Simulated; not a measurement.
# Sr2Cr2O8, a composed functional: a self-consistent calculation at fixed positions

Program: an electronic-structure code (development build), plane waves with its own PAW datasets. The cell matches entry 1547818 of the Crystallography Open Database, at 0.962 times its volume per atom.

## Input

Lengths are in Å, energies in eV and positions fractional. Keys for the starting density, mixing and convergence are left out.

```yaml
crystal:
  lattice:
    - [-2.45273247, 2.45273247, 5.8451033]
    - [2.45273247, -2.45273247, 5.8451033]
    - [2.45273247, 2.45273247, -5.8451033]
  atoms:
    - { symbol: Sr, position: [0.875, 0.625, 0.25] }
    - { symbol: Sr, position: [0.125, 0.375, 0.75] }
    - { symbol: Cr, position: [0.375, 0.125, 0.25] }
    - { symbol: Cr, position: [0.625, 0.875, 0.75] }
    - { symbol: O, position: [0.1577, 0.2824, 0.3499] }
    - { symbol: O, position: [0.7824, 0.9325, 0.1247] }
    - { symbol: O, position: [0.4325, 0.8078, 0.1501] }
    - { symbol: O, position: [0.3078, 0.6577, 0.3753] }
    - { symbol: O, position: [0.8423, 0.7176, 0.6501] }
    - { symbol: O, position: [0.2176, 0.0675, 0.8753] }
    - { symbol: O, position: [0.5675, 0.1922, 0.8499] }
    - { symbol: O, position: [0.6922, 0.3423, 0.6247] }
kpoints:
  mp_grid: { grid: [4, 4, 5], shift: [0.5, 0.5, 0.0] }
magnetization:
  spin_polarized: false
scf:
  occupations: { method: gaussian, width: 0.2072 }
  lower_state_search: "off"
hamiltonian:
  pseudopotentials: { kind: paw }
  xc: { exchange: { slater: 0.48, pbe: 0.52 }, correlation: pbe }
basis:
  ecutwfc: 420
```

## Result

- Free energy: -18100.1565 eV per cell, -1508.3464 eV per atom (its zero depends on the PAW datasets)
- Energy extrapolated to zero smearing: -18100.1565 eV per cell
- Valence electrons: 96
- k-points at the start of the run: 40
- Spin: not polarised

Electrons near each atom are the smooth valence density's integral over a sphere (radii in Å: Sr 1.40, Cr 1.40, O 0.95). The spheres may overlap, only waves up to 11 Å⁻¹ are summed, and the values aren't ionic charges.

| Atom | Electrons |
|---|---|
| Sr 1 | 8.27 |
| Sr 2 | 8.27 |
| Cr 3 | 17.04 |
| Cr 4 | 17.04 |
| O 5 | 5.73 |
| O 6 | 5.73 |
| O 7 | 5.73 |
| O 8 | 5.73 |
| O 9 | 5.73 |
| O 10 | 5.73 |
| O 11 | 5.73 |
| O 12 | 5.73 |

Long-wave Fourier components of the smooth valence density, as its integral over the cell times exp(-iG·r), in electrons:

| h k l | d, Å | Re | Im |
|---|---|---|---|
| 0 1 0 | 4.523 | 11.8 | 0.00 |
| 0 1 -1 | 4.523 | 11.8 | 0.00 |
| 1 0 0 | 4.523 | -11.8 | 0.00 |
| 1 0 -1 | 4.523 | 11.8 | 0.00 |
| 1 2 -2 | 3.051 | 14.2 | 0.00 |
| 1 2 -1 | 3.051 | -14.2 | 0.00 |
| 2 1 -2 | 3.051 | -14.2 | 0.00 |
| 2 1 -1 | 3.051 | -14.2 | 0.00 |
| 0 2 -1 | 2.983 | 28.5 | 0.00 |
| 1 1 0 | 2.983 | -28.5 | 0.00 |
| 1 1 -2 | 2.983 | 28.5 | 0.00 |
| 2 0 -1 | 2.983 | -28.5 | 0.00 |
| 2 2 -2 | 2.923 | -12.3 | 0.00 |
| 1 -1 1 | 2.453 | -5.57 | 0.00 |

This state isn't known to be the ground state.
